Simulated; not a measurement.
# Ti2O4H4, r2SCAN: a self-consistent calculation at fixed positions

Program: an electronic-structure code (development build), plane waves with its own PAW datasets. The cell is a known structure type with other elements put in, at an estimated volume. It was generated, and needn't be a real material.

## Input

Lengths are in Å, energies in eV and positions fractional. Keys for the starting density, mixing and convergence are left out.

```yaml
crystal:
  lattice:
    - [1.62439753, 2.81354099, 0.0]
    - [-1.62439653, 2.81354099, 4.74470659]
    - [3.24879406, 0.0, 4.74470659]
  atoms:
    - { symbol: Ti, position: [0.0, 0.0, 0.0] }
    - { symbol: Ti, position: [0.5, 0.5, 0.5] }
    - { symbol: O, position: [0.3877, 0.279, 0.9456] }
    - { symbol: O, position: [0.8877, 0.779, 0.4456] }
    - { symbol: O, position: [0.1123, 0.221, 0.5544] }
    - { symbol: O, position: [0.6123, 0.721, 0.0544] }
    - { symbol: H, position: [0.2855, 0.3812, 0.0478] }
    - { symbol: H, position: [0.7855, 0.8812, 0.5478] }
    - { symbol: H, position: [0.2145, 0.1188, 0.4522] }
    - { symbol: H, position: [0.7145, 0.6188, 0.9522] }
kpoints:
  mp_grid: { grid: [6, 4, 4], shift: [0.5, 0.5, 0.5] }
magnetization:
  spin_polarized: true
scf:
  occupations: { method: gaussian, width: 0.2445 }
hamiltonian:
  pseudopotentials: { kind: paw }
  xc: r2scan
basis:
  ecutwfc: 500
```

## Result

- Free energy: -7351.9261 eV per cell, -735.1926 eV per atom (its zero depends on the PAW datasets)
- Energy extrapolated to zero smearing: -7351.9050 eV per cell
- Valence electrons: 52
- k-points at the start of the run: 48 (the crystal's symmetry wasn't imposed)
- Spin: collinear
- Total spin moment of the cell: about 0.0 μB

Electrons near each atom are the smooth valence density's integral over a sphere (radii in Å: Ti 1.40, O 0.95, H 0.66). The spheres may overlap, only waves up to 11 Å⁻¹ are summed, and the values aren't ionic charges. The spin moments are the program's own, from other spheres that don't overlap.

| Atom | Electrons | Spin moment, μB |
|---|---|---|
| Ti 1 | 11.14 | -1.25 |
| Ti 2 | 11.14 | 1.25 |
| O 3 | 5.92 | 0.01 |
| O 4 | 5.92 | -0.01 |
| O 5 | 5.92 | -0.01 |
| O 6 | 5.92 | 0.01 |
| H 7 | 1.05 | -0.01 |
| H 8 | 1.05 | 0.01 |
| H 9 | 1.05 | 0.01 |
| H 10 | 1.05 | -0.01 |

Long-wave Fourier components of the smooth valence density, as its integral over the cell times exp(-iG·r), in electrons:

| h k l | d, Å | Re | Im |
|---|---|---|---|
| 0 1 1 | 4.745 | 19.9 | 0.00 |
| 1 1 0 | 2.813 | 4.51 | 0.00 |
| 1 0 1 | 2.813 | 4.51 | 0.00 |
| 0 1 -1 | 2.813 | 4.57 | 0.00 |
| 1 2 1 | 2.420 | 25.6 | 0.00 |
| 1 0 -1 | 2.420 | -2.00 | 0.00 |
| 1 1 2 | 2.420 | -2.00 | 0.00 |
| 1 -1 0 | 2.420 | 25.6 | 0.00 |
| 0 2 0 | 2.420 | -1.79 | 0.00 |
| 0 0 2 | 2.420 | 25.4 | 0.00 |
| 0 2 2 | 2.372 | -1.63 | 0.00 |
| 1 3 2 | 1.814 | 15.4 | 0.00 |
| 1 -1 -2 | 1.814 | 11.1 | 0.00 |
| 1 2 3 | 1.814 | 11.1 | 0.00 |

This state isn't known to be the ground state.
